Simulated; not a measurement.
# Ni4Sn2V2, a composed functional: a self-consistent calculation at fixed positions

Program: an electronic-structure code (development build), plane waves with its own PAW datasets. The cell is disordered. It was generated, and needn't be a real material.

## Input

Lengths are in Å, energies in eV and positions fractional. Keys for the starting density, mixing and convergence are left out.

```yaml
crystal:
  lattice:
    - [4.997196, -0.856354, 0.765967]
    - [-0.663385, 4.336188, -0.323045]
    - [-0.694213, 0.09329, 5.404699]
  atoms:
    - { symbol: Ni, position: [0.776864, 0.305983, 0.159587] }
    - { symbol: Ni, position: [0.394151, 0.852022, 0.733001] }
    - { symbol: Ni, position: [0.113205, 0.462988, 0.464056] }
    - { symbol: Ni, position: [0.303608, 0.461859, 0.070611] }
    - { symbol: Sn, position: [0.693398, 0.775914, 0.34772] }
    - { symbol: Sn, position: [0.313832, 0.021502, 0.324088] }
    - { symbol: V, position: [0.959869, 0.063406, 0.798103] }
    - { symbol: V, position: [0.64954, 0.444671, 0.741493] }
kpoints:
  mp_grid: { grid: [4, 4, 4], shift: [0.0, 0.0, 0.0] }
magnetization:
  spin_polarized: false
scf:
  occupations: { method: fermi_dirac }
  lower_state_search: "off"
hamiltonian:
  pseudopotentials: { kind: paw }
  xc: { exchange: pbe, correlation: lda }
basis:
  ecutwfc: 420
```

## Result

- Free energy: -41511.6043 eV per cell, -5188.9505 eV per atom (its zero depends on the PAW datasets)
- Energy extrapolated to zero smearing: -41511.4420 eV per cell
- Valence electrons: 126
- k-points at the start of the run: 36
- Spin: not polarised

Electrons near each atom are the smooth valence density's integral over a sphere (radii in Å: Ni 1.38, Sn 1.40, V 1.40). The spheres may overlap, only waves up to 11 Å⁻¹ are summed, and the values aren't ionic charges.

| Atom | Electrons |
|---|---|
| Ni 1 | 18.03 |
| Ni 2 | 17.87 |
| Ni 3 | 18.01 |
| Ni 4 | 17.97 |
| Sn 5 | 12.75 |
| Sn 6 | 12.76 |
| V 7 | 12.11 |
| V 8 | 12.28 |

Long-wave Fourier components of the smooth valence density, as the integral over the cell of the density times exp(-iG·r), in electrons:

| h k l | d, Å | Re | Im |
|---|---|---|---|
| 0 0 1 | 5.446 | -3.21 | -6.17 |
| 1 0 0 | 4.853 | -7.18 | -8.12 |
| 0 1 0 | 4.161 | -14.6 | -8.01 |
| 1 -1 0 | 3.826 | -13.7 | 18.0 |
| 1 0 1 | 3.641 | -3.45 | -0.20 |
| 1 0 -1 | 3.606 | -9.02 | 9.64 |
| 0 1 -1 | 3.358 | 8.04 | -26.0 |
| 0 1 1 | 3.257 | -16.8 | -1.48 |
| 1 -1 1 | 3.186 | 8.76 | 2.73 |
| 1 -1 -1 | 3.078 | 6.34 | -0.63 |
| 1 1 0 | 2.751 | 4.12 | -14.0 |
| 0 0 2 | 2.723 | -19.4 | -2.42 |
| 1 1 -1 | 2.471 | 12.3 | -7.48 |
| 2 -1 0 | 2.471 | 18.1 | 14.8 |

This state isn't known to be the ground state. Spin polarisation was switched off, and a magnetic state may lie much lower.
